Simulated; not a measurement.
# Pd4F, PBE +U: a self-consistent calculation at fixed positions

Program: an electronic-structure code (development build), plane waves with its own PAW datasets. The cell is a known structure type with other elements put in, at an estimated volume. It was generated, and needn't be a real material.

## Input

Lengths are in Å, energies in eV and positions fractional. Keys for the starting density, mixing and convergence are left out.

```yaml
crystal:
  lattice:
    - [0.0, 0.0, 3.60868924]
    - [2.89417206, -2.89417206, 1.80434462]
    - [2.89417206, 2.89417206, -1.80434462]
  atoms:
    - { symbol: Pd, position: [0.4, 0.8, 0.6], spin: 1.0 }
    - { symbol: Pd, position: [0.2, 0.4, 0.8], spin: 1.0 }
    - { symbol: Pd, position: [0.6, 0.2, 0.4], spin: 1.0 }
    - { symbol: Pd, position: [0.8, 0.6, 0.2], spin: 1.0 }
    - { symbol: F, position: [0.0, 0.0, 0.0] }
kpoints:
  mp_grid: { grid: [6, 5, 5], shift: [0.0, 0.0, 0.0] }
magnetization:
  spin_polarized: true
scf:
  occupations: { method: fermi_dirac, width: 0.0133 }
hamiltonian:
  pseudopotentials: { kind: paw }
  xc: pbe
  hubbard:
    projectors: all-electron-ortho-atomic
    sites:
      - { species: Pd, l: d, u_eff: 2.04 }
      - { species: F, l: p, u_eff: 0.0 }
    v: [{ species: [Pd, F], l: [d, p], v: 0.49, r_cut: 3.084 }]
basis:
  ecutwfc: 420
```

## Result

- Free energy: -28692.8284 eV per cell, -5738.5657 eV per atom (its zero depends on the PAW datasets)
- Energy extrapolated to zero smearing: -28692.8276 eV per cell
- Valence electrons: 79
- k-points at the start of the run: 76
- Spin: collinear
- Total spin moment of the cell: about 1.9 μB

Electrons near each atom are the smooth valence density's integral over a sphere (radii in Å: Pd 1.40, F 0.96). The spheres may overlap, only waves up to 11 Å⁻¹ are summed, and the values aren't ionic charges. The spin moments are the program's own, from other spheres that don't overlap.

| Atom | Electrons | Spin moment, μB |
|---|---|---|
| Pd 1 | 17.65 | 0.47 |
| Pd 2 | 17.65 | 0.47 |
| Pd 3 | 17.65 | 0.47 |
| Pd 4 | 17.65 | 0.47 |
| F 5 | 6.64 | 0.04 |

Long-wave Fourier components of the smooth valence density, as its integral over the cell times exp(-iG·r), in electrons:

| h k l | d, Å | Re | Im |
|---|---|---|---|
| 0 0 1 | 4.093 | -8.01 | 0.00 |
| 0 1 0 | 4.093 | -8.01 | 0.00 |
| 1 0 0 | 3.062 | -6.35 | 0.00 |
| 1 0 -1 | 3.062 | -6.35 | 0.00 |
| 1 1 0 | 3.062 | -6.35 | 0.00 |
| 1 1 -1 | 3.062 | -6.35 | 0.00 |
| 0 1 1 | 2.894 | -5.95 | 0.00 |
| 0 1 -1 | 2.894 | -5.95 | 0.00 |
| 1 0 1 | 2.103 | 36.1 | 0.00 |
| 1 0 -2 | 2.103 | -3.78 | 0.00 |
| 1 1 1 | 2.103 | -3.78 | 0.00 |
| 1 1 -2 | 2.103 | 36.1 | 0.00 |
| 1 2 0 | 2.103 | 36.1 | 0.00 |
| 1 2 -1 | 2.103 | -3.78 | 0.00 |

This state isn't known to be the ground state.
